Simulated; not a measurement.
# Zr4Cu2S8, a composed functional: a self-consistent calculation at fixed positions

Program: an electronic-structure code (development build), plane waves with its own PAW datasets. The cell is strained, with displaced atoms. It was generated, and needn't be a real material.

## Input

Lengths are in Å, energies in eV and positions fractional. Keys for the starting density, mixing and convergence are left out.

```yaml
crystal:
  lattice:
    - [-0.01482, 5.117761, 5.120082]
    - [5.101254, -0.013749, 5.119011]
    - [5.088293, 5.103729, -0.000788]
  atoms:
    - { symbol: Zr, position: [0.633651, 0.625193, 0.621738] }
    - { symbol: Zr, position: [0.107999, 0.653492, 0.601598] }
    - { symbol: Zr, position: [0.638437, 0.612456, 0.114902] }
    - { symbol: Zr, position: [0.64795, 0.109222, 0.62507] }
    - { symbol: Cu, position: [0.001518, 0.961844, 0.021617] }
    - { symbol: Cu, position: [0.253739, 0.270706, 0.236261] }
    - { symbol: S, position: [0.357999, 0.393197, 0.394525] }
    - { symbol: S, position: [0.378431, 0.847037, 0.881941] }
    - { symbol: S, position: [0.349525, 0.390685, 0.872718] }
    - { symbol: S, position: [0.874211, 0.362952, 0.885369] }
    - { symbol: S, position: [0.885156, 0.381287, 0.366919] }
    - { symbol: S, position: [0.882984, 0.887891, 0.861798] }
    - { symbol: S, position: [0.393309, 0.904002, 0.35691] }
    - { symbol: S, position: [0.858673, 0.850225, 0.364171] }
kpoints:
  mp_grid: { grid: [3, 3, 3], shift: [0.0, 0.0, 0.0] }
magnetization:
  spin_polarized: false
scf:
  occupations: { method: fermi_dirac }
  lower_state_search: "off"
hamiltonian:
  pseudopotentials: { kind: paw }
  xc:
    exchange: { pbe: { weight: 1.0, kappa: 1.273, mu: 0.1328 } }
    correlation: lda
basis:
  ecutwfc: 420
```

## Result

- Free energy: -37171.8909 eV per cell, -2655.1351 eV per atom (its zero depends on the PAW datasets)
- Energy extrapolated to zero smearing: -37171.8047 eV per cell
- Valence electrons: 134
- k-points at the start of the run: 14
- Spin: not polarised

Electrons near each atom are the smooth valence density's integral over a sphere (radii in Å: Zr 1.40, Cu 1.40, S 1.32). The spheres may overlap, only waves up to 11 Å⁻¹ are summed, and the values aren't ionic charges.

| Atom | Electrons |
|---|---|
| Zr 1 | 10.26 |
| Zr 2 | 10.14 |
| Zr 3 | 10.10 |
| Zr 4 | 10.05 |
| Cu 5 | 19.21 |
| Cu 6 | 19.08 |
| S 7 | 5.60 |
| S 8 | 5.58 |
| S 9 | 5.54 |
| S 10 | 5.53 |
| S 11 | 5.60 |
| S 12 | 5.72 |
| S 13 | 5.51 |
| S 14 | 5.85 |

Long-wave Fourier components of the smooth valence density, as its integral over the cell times exp(-iG·r), in electrons:

| h k l | d, Å | Re | Im |
|---|---|---|---|
| 1 0 0 | 5.916 | 6.69 | -1.97 |
| 0 1 0 | 5.914 | 1.61 | 2.39 |
| 0 0 1 | 5.894 | 5.10 | -7.35 |
| 1 1 1 | 5.893 | 7.53 | 6.76 |
| 1 1 0 | 5.120 | -1.36 | 6.55 |
| 1 0 1 | 5.118 | -2.47 | -3.61 |
| 0 1 1 | 5.102 | -1.63 | 2.29 |
| 1 -1 0 | 3.623 | 31.0 | -1.65 |
| 2 1 1 | 3.620 | 30.6 | -0.46 |
| 0 1 -1 | 3.619 | 29.6 | -0.41 |
| 1 0 -1 | 3.615 | 30.9 | -0.50 |
| 1 2 1 | 3.613 | 29.8 | 6.67 |
| 1 1 2 | 3.603 | 31.4 | -0.99 |
| 2 0 1 | 3.090 | 21.8 | 20.9 |

This state isn't known to be the ground state.
